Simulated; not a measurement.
# TlBr2, r2SCAN with spin-orbit coupling: a self-consistent calculation at fixed positions

Program: an electronic-structure code (development build), plane waves with its own PAW datasets. The cell is a known structure type with other elements put in, at an estimated volume. It was generated, and needn't be a real material.

## Input

Lengths are in Å, energies in eV and positions fractional. Keys for the starting density, mixing and convergence are left out.

```yaml
crystal:
  lattice:
    - [2.033785, 3.522618, 0.0]
    - [-2.033785, 3.522618, 0.0]
    - [0.0, -2.348409, 6.408564]
  atoms:
    - { symbol: Tl, position: [0.0, 0.0, 0.0] }
    - { symbol: Br, position: [0.25, 0.25, 0.75] }
    - { symbol: Br, position: [0.75, 0.75, 0.25] }
kpoints:
  mp_grid: { grid: [5, 5, 3], shift: [0.0, 0.0, 0.5] }
magnetization:
  noncollinear: true
  spin_orbit: true
scf:
  occupations: { method: cold, width: 0.1387 }
hamiltonian:
  pseudopotentials: { kind: paw_fr }
  xc: r2scan
basis:
  ecutwfc: 500
```

## Result

- Free energy: -17005.9180 eV per cell, -5668.6393 eV per atom (its zero depends on the PAW datasets)
- Energy extrapolated to zero smearing: -17005.9152 eV per cell
- Valence electrons: 27
- k-points at the start of the run: 24
- Spin: spinor wavefunctions, with every site's spin moment under 0.01 μB

Electrons near each atom are the smooth valence density's integral over a sphere (radii in Å: Tl 1.40, Br 1.40). The spheres may overlap, only waves up to 11 Å⁻¹ are summed, and the values aren't ionic charges.

| Atom | Electrons |
|---|---|
| Tl 1 | 11.24 |
| Br 2 | 6.07 |
| Br 3 | 6.07 |

Long-wave Fourier components of the smooth valence density, as its integral over the cell times exp(-iG·r), in electrons:

| h k l | d, Å | Re | Im |
|---|---|---|---|
| 0 0 1 | 6.409 | 10.9 | 0.00 |
| 0 1 0 | 3.465 | 7.88 | 0.00 |
| 1 1 -1 | 3.465 | 7.88 | 0.00 |
| 1 0 0 | 3.465 | 7.88 | 0.00 |
| 0 1 -1 | 3.308 | 0.87 | 0.00 |
| 1 1 0 | 3.308 | 0.87 | 0.00 |
| 1 0 -1 | 3.308 | 0.87 | 0.00 |
| 0 0 2 | 3.204 | 1.02 | 0.00 |
| 0 1 1 | 2.841 | 11.7 | 0.00 |
| 1 1 -2 | 2.841 | 11.7 | 0.00 |
| 1 0 1 | 2.841 | 11.7 | 0.00 |
| 0 1 -2 | 2.597 | 5.77 | 0.00 |
| 1 1 1 | 2.597 | 5.77 | 0.00 |
| 1 0 -2 | 2.597 | 5.77 | 0.00 |

This state isn't known to be the ground state.
